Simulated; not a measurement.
# Ce2MoMgGe6, LDA +U: a self-consistent calculation at fixed positions

Program: an electronic-structure code (development build), plane waves with its own PAW datasets. The cell is a crystal's, with a point defect. It was generated, and needn't be a real material.

## Input

Lengths are in Å, energies in eV and positions fractional. Keys for the starting density, mixing and convergence are left out.

```yaml
crystal:
  lattice:
    - [0.01882, 8.475896, -0.051402]
    - [4.247966, 0.00941, -0.00189]
    - [2.13101, 2.155247, -5.197764]
  atoms:
    - { symbol: Ce, position: [0.083823, 0.146617, 0.715401] }
    - { symbol: Ce, position: [0.572625, 0.139975, 0.671432] }
    - { symbol: Mo, position: [0.262096, 0.547067, 0.926936] }
    - { symbol: Mg, position: [0.770832, 0.580662, 0.890916] }
    - { symbol: Ge, position: [0.456269, 0.455023, 0.219773] }
    - { symbol: Ge, position: [0.951495, 0.428179, 0.192486] }
    - { symbol: Ge, position: [0.179088, 0.852484, 0.197915] }
    - { symbol: Ge, position: [0.672943, 0.855479, 0.28009] }
    - { symbol: Ge, position: [0.339856, 0.73627, 0.525647] }
    - { symbol: Ge, position: [0.868163, 0.714572, 0.512371] }
kpoints:
  mp_grid: { grid: [3, 5, 4], shift: [0.0, 0.0, 0.5] }
magnetization:
  spin_polarized: false
scf:
  occupations: { method: fermi_dirac, width: 0.144 }
hamiltonian:
  pseudopotentials: { kind: paw }
  xc: lda
  hubbard: { projectors: atomic, sites: [{ species: Ce, l: f, u_eff: 2.18 }] }
basis:
  ecutwfc: 420
```

## Result

- Free energy: -44830.2083 eV per cell, -4483.0208 eV per atom (its zero depends on the PAW datasets)
- Energy extrapolated to zero smearing: -44829.8270 eV per cell
- Valence electrons: 132
- k-points at the start of the run: 30
- Spin: not polarised

Electrons near each atom are the smooth valence density's integral over a sphere (radii in Å: Ce 1.40, Mo 1.40, Mg 1.40, Ge 1.40). The spheres may overlap, only waves up to 11 Å⁻¹ are summed, and the values aren't ionic charges.

| Atom | Electrons |
|---|---|
| Ce 1 | 9.40 |
| Ce 2 | 9.42 |
| Mo 3 | 13.29 |
| Mg 4 | 9.74 |
| Ge 5 | 13.09 |
| Ge 6 | 13.19 |
| Ge 7 | 13.30 |
| Ge 8 | 13.12 |
| Ge 9 | 13.79 |
| Ge 10 | 13.50 |

Eigenvalues of the Hubbard occupation matrices (for one spin):

- Ce 1 4f: 0.05 0.07 0.07 0.08 0.09 0.12 0.14
- Ce 2 4f: 0.04 0.05 0.06 0.07 0.09 0.12 0.16

Long-wave Fourier components of the smooth valence density, as its integral over the cell times exp(-iG·r), in electrons:

| h k l | d, Å | Re | Im |
|---|---|---|---|
| 1 0 0 | 7.812 | 1.18 | -5.38 |
| 1 0 1 | 5.388 | 6.93 | -6.58 |
| 0 0 1 | 5.184 | -4.85 | -17.5 |
| 2 0 1 | 3.939 | -7.50 | -20.3 |
| 0 1 1 | 3.932 | -5.38 | -8.17 |
| 0 1 0 | 3.930 | -18.7 | 27.9 |
| 2 0 0 | 3.906 | -10.6 | 8.02 |
| 1 1 1 | 3.746 | 3.98 | -3.94 |
| 1 -1 0 | 3.732 | -2.07 | 1.22 |
| 1 0 -1 | 3.707 | 3.05 | -7.90 |
| 1 1 0 | 3.324 | -0.50 | 0.53 |
| 1 -1 -1 | 3.317 | -2.20 | 0.59 |
| 2 1 1 | 3.007 | 6.55 | 5.73 |
| 2 -1 0 | 2.994 | 3.94 | -0.15 |

This state isn't known to be the ground state.
